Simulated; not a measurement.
# As8Sr6, r2SCAN: a self-consistent calculation at fixed positions

Program: an electronic-structure code (development build), plane waves with its own PAW datasets. The cell is strained, with displaced atoms. It was generated, and needn't be a real material.

## Input

Lengths are in Å, energies in eV and positions fractional. Keys for the starting density, mixing and convergence are left out.

```yaml
crystal:
  lattice:
    - [-7.505713, 0.130894, 3.034498]
    - [0.005949, 0.100743, 6.083783]
    - [-0.094097, 8.71445, 3.192837]
  atoms:
    - { symbol: As, position: [0.846678, 0.782213, 0.978292] }
    - { symbol: As, position: [0.167265, 0.672363, 0.004048] }
    - { symbol: As, position: [0.703574, 0.906814, 0.493704] }
    - { symbol: As, position: [0.331917, 0.047701, 0.536062] }
    - { symbol: As, position: [0.298529, 0.420175, 0.819341] }
    - { symbol: As, position: [0.655477, 0.56642, 0.174127] }
    - { symbol: As, position: [0.186504, 0.946478, 0.346977] }
    - { symbol: As, position: [0.804287, 0.513607, 0.657831] }
    - { symbol: Sr, position: [0.011444, 0.240792, 0.030306] }
    - { symbol: Sr, position: [0.523856, 0.481983, 0.537537] }
    - { symbol: Sr, position: [0.518426, 0.112394, 0.165566] }
    - { symbol: Sr, position: [0.471297, 0.791134, 0.855788] }
    - { symbol: Sr, position: [0.998586, 0.904784, 0.691019] }
    - { symbol: Sr, position: [0.042515, 0.604249, 0.327228] }
kpoints:
  mp_grid: { grid: [3, 4, 2], shift: [0.0, 0.0, 0.5] }
magnetization:
  spin_polarized: false
scf:
  occupations: { method: fermi_dirac }
  lower_state_search: "off"
hamiltonian:
  pseudopotentials: { kind: paw }
  xc: r2scan
basis:
  ecutwfc: 500
```

## Result

- Free energy: -60260.6436 eV per cell, -4304.3317 eV per atom (its zero depends on the PAW datasets)
- Energy extrapolated to zero smearing: -60260.6346 eV per cell
- Valence electrons: 180
- k-points at the start of the run: 12
- Spin: not polarised

Electrons near each atom are the smooth valence density's integral over a sphere (radii in Å: As 1.40, Sr 1.40). The spheres may overlap, only waves up to 11 Å⁻¹ are summed, and the values aren't ionic charges.

| Atom | Electrons |
|---|---|
| As 1 | 14.22 |
| As 2 | 14.25 |
| As 3 | 14.17 |
| As 4 | 14.02 |
| As 5 | 14.14 |
| As 6 | 14.07 |
| As 7 | 14.11 |
| As 8 | 14.31 |
| Sr 9 | 8.07 |
| Sr 10 | 8.10 |
| Sr 11 | 8.01 |
| Sr 12 | 8.08 |
| Sr 13 | 8.13 |
| Sr 14 | 8.06 |

Long-wave Fourier components of the smooth valence density, as the integral over the cell of the density times exp(-iG·r), in electrons:

| h k l | d, Å | Re | Im |
|---|---|---|---|
| 0 0 1 | 8.659 | -0.57 | 4.89 |
| 1 0 0 | 7.507 | 2.07 | -2.98 |
| 1 0 1 | 5.735 | 15.6 | -3.32 |
| 1 0 -1 | 5.612 | 12.1 | -3.51 |
| 1 1 1 | 5.419 | -4.66 | 15.4 |
| 0 1 1 | 5.401 | -22.9 | -3.04 |
| 0 1 0 | 5.327 | -3.63 | 34.9 |
| 1 1 0 | 5.294 | -15.1 | -1.51 |
| 0 0 2 | 4.329 | 21.5 | -5.73 |
| 1 1 2 | 4.114 | -33.5 | 16.2 |
| 0 1 2 | 4.082 | 10.2 | 25.3 |
| 0 1 -1 | 3.989 | -25.7 | 20.8 |
| 1 1 -1 | 3.953 | 14.5 | 23.2 |
| 2 1 1 | 3.798 | 15.3 | 15.0 |

This state isn't known to be the ground state.
